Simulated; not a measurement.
# Rb2S, PBE: a self-consistent calculation at fixed positions

Program: an electronic-structure code (development build), plane waves with its own PAW datasets. The cell is a crystal's, with a point defect. It was generated, and needn't be a real material.

## Input

Lengths are in Å, energies in eV and positions fractional. Keys for the starting density, mixing and convergence are left out.

```yaml
crystal:
  lattice:
    - [4.417214, 0.020938, -0.00581]
    - [-1.259621, 8.229382, 0.025784]
    - [1.559069, 1.093314, 3.994874]
  atoms:
    - { symbol: Rb, position: [0.022357, 0.994902, 0.98057] }
    - { symbol: Rb, position: [0.49153, 0.517792, 0.980688] }
    - { symbol: S, position: [0.733012, 0.254182, 0.492145] }
kpoints:
  mp_grid: { grid: [5, 3, 5], shift: [0.0, 0.0, 0.5] }
magnetization:
  spin_polarized: false
scf:
  occupations: { method: gaussian, width: 0.0827 }
  lower_state_search: "off"
hamiltonian:
  pseudopotentials: { kind: paw }
  xc: pbe
basis:
  ecutwfc: 420
```

## Result

- Free energy: -7438.5662 eV per cell, -2479.5221 eV per atom (its zero depends on the PAW datasets)
- Energy extrapolated to zero smearing: -7438.5637 eV per cell
- Valence electrons: 24
- k-points at the start of the run: 38
- Spin: not polarised

Electrons near each atom are the smooth valence density's integral over a sphere (radii in Å: Rb 1.40, S 1.32). The spheres may overlap, only waves up to 11 Å⁻¹ are summed, and the values aren't ionic charges.

| Atom | Electrons |
|---|---|
| Rb 1 | 7.45 |
| Rb 2 | 7.45 |
| S 3 | 5.13 |

Long-wave Fourier components of the smooth valence density, as its integral over the cell times exp(-iG·r), in electrons:

| h k l | d, Å | Re | Im |
|---|---|---|---|
| 0 1 0 | 7.941 | -0.11 | -4.77 |
| 0 1 1 | 4.021 | -0.16 | 4.86 |
| 1 0 0 | 4.019 | -0.48 | 2.96 |
| 0 0 1 | 3.994 | 7.10 | 1.15 |
| 1 -1 0 | 3.981 | 7.03 | -0.56 |
| 0 2 0 | 3.970 | 7.05 | -0.67 |
| 1 0 1 | 3.634 | 0.64 | -4.54 |
| 1 1 1 | 3.342 | 6.40 | -0.04 |
| 1 1 0 | 3.289 | 12.3 | -0.52 |
| 0 2 1 | 3.284 | 12.2 | 0.37 |
| 1 -1 1 | 3.268 | 12.0 | 1.62 |
| 0 1 -1 | 3.240 | 0.35 | 3.72 |
| 1 -2 0 | 3.227 | 0.56 | -5.20 |
| 1 2 1 | 2.721 | -0.22 | 2.58 |

This state isn't known to be the ground state.
